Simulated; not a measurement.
# Ca2Ir2O6, PBE: a self-consistent calculation at fixed positions

Program: an electronic-structure code (development build), plane waves with its own PAW datasets. The cell matches entry 9010357 of the Crystallography Open Database, at 1.032 times its volume per atom.

## Input

Lengths are in Å, energies in eV and positions fractional. Keys for the starting density, mixing and convergence are left out.

```yaml
crystal:
  lattice:
    - [1.58482462, 4.99408431, 0.0]
    - [1.58482462, -4.99408431, 0.0]
    - [0.0, 0.0, -7.37631354]
  atoms:
    - { symbol: Ca, position: [0.25035, 0.74965, 0.75] }
    - { symbol: Ca, position: [0.74965, 0.25035, 0.25] }
    - { symbol: Ir, position: [0.0, 0.0, 0.0], spin: 1.0 }
    - { symbol: Ir, position: [0.0, 0.0, 0.5], spin: 1.0 }
    - { symbol: O, position: [0.92505, 0.07495, 0.75] }
    - { symbol: O, position: [0.07495, 0.92505, 0.25] }
    - { symbol: O, position: [0.62719, 0.37281, 0.94964] }
    - { symbol: O, position: [0.37281, 0.62719, 0.44964] }
    - { symbol: O, position: [0.37281, 0.62719, 0.05036] }
    - { symbol: O, position: [0.62719, 0.37281, 0.55036] }
kpoints:
  mp_grid: { grid: [6, 6, 3], shift: [0.5, 0.5, 0.5] }
magnetization:
  spin_polarized: true
scf:
  occupations: { method: fermi_dirac }
hamiltonian:
  pseudopotentials: { kind: paw }
  xc: pbe
basis:
  ecutwfc: 420
```

## Result

- Free energy: -30910.9878 eV per cell, -3091.0988 eV per atom (its zero depends on the PAW datasets)
- Energy extrapolated to zero smearing: -30910.8925 eV per cell
- Valence electrons: 90
- k-points at the start of the run: 24
- Spin: collinear, with every site's spin moment under 0.01 μB

Electrons near each atom are the smooth valence density's integral over a sphere (radii in Å: Ca 1.40, Ir 1.40, O 0.95). The spheres may overlap, only waves up to 11 Å⁻¹ are summed, and the values aren't ionic charges.

| Atom | Electrons |
|---|---|
| Ca 1 | 8.58 |
| Ca 2 | 8.58 |
| Ir 3 | 16.32 |
| Ir 4 | 16.32 |
| O 5 | 5.73 |
| O 6 | 5.73 |
| O 7 | 5.68 |
| O 8 | 5.68 |
| O 9 | 5.68 |
| O 10 | 5.68 |

Long-wave Fourier components of the smooth valence density, as its integral over the cell times exp(-iG·r), in electrons:

| h k l | d, Å | Re | Im |
|---|---|---|---|
| 1 -1 0 | 4.994 | 17.5 | 0.00 |
| 1 -1 1 | 4.135 | -1.95 | 0.00 |
| 1 -1 -1 | 4.135 | 1.95 | 0.00 |
| 0 0 2 | 3.688 | 16.0 | 0.00 |
| 0 1 0 | 3.021 | 15.1 | 0.00 |
| 1 0 0 | 3.021 | 15.1 | 0.00 |
| 1 -1 2 | 2.967 | 24.8 | 0.00 |
| 1 -1 -2 | 2.967 | 24.8 | 0.00 |
| 0 1 1 | 2.796 | -2.94 | 0.00 |
| 0 1 -1 | 2.796 | 2.94 | 0.00 |
| 1 0 1 | 2.796 | 2.94 | 0.00 |
| 1 0 -1 | 2.796 | -2.94 | 0.00 |
| 2 -2 0 | 2.497 | 7.45 | 0.00 |
| 2 -2 1 | 2.365 | -7.04 | 0.00 |

This state isn't known to be the ground state.
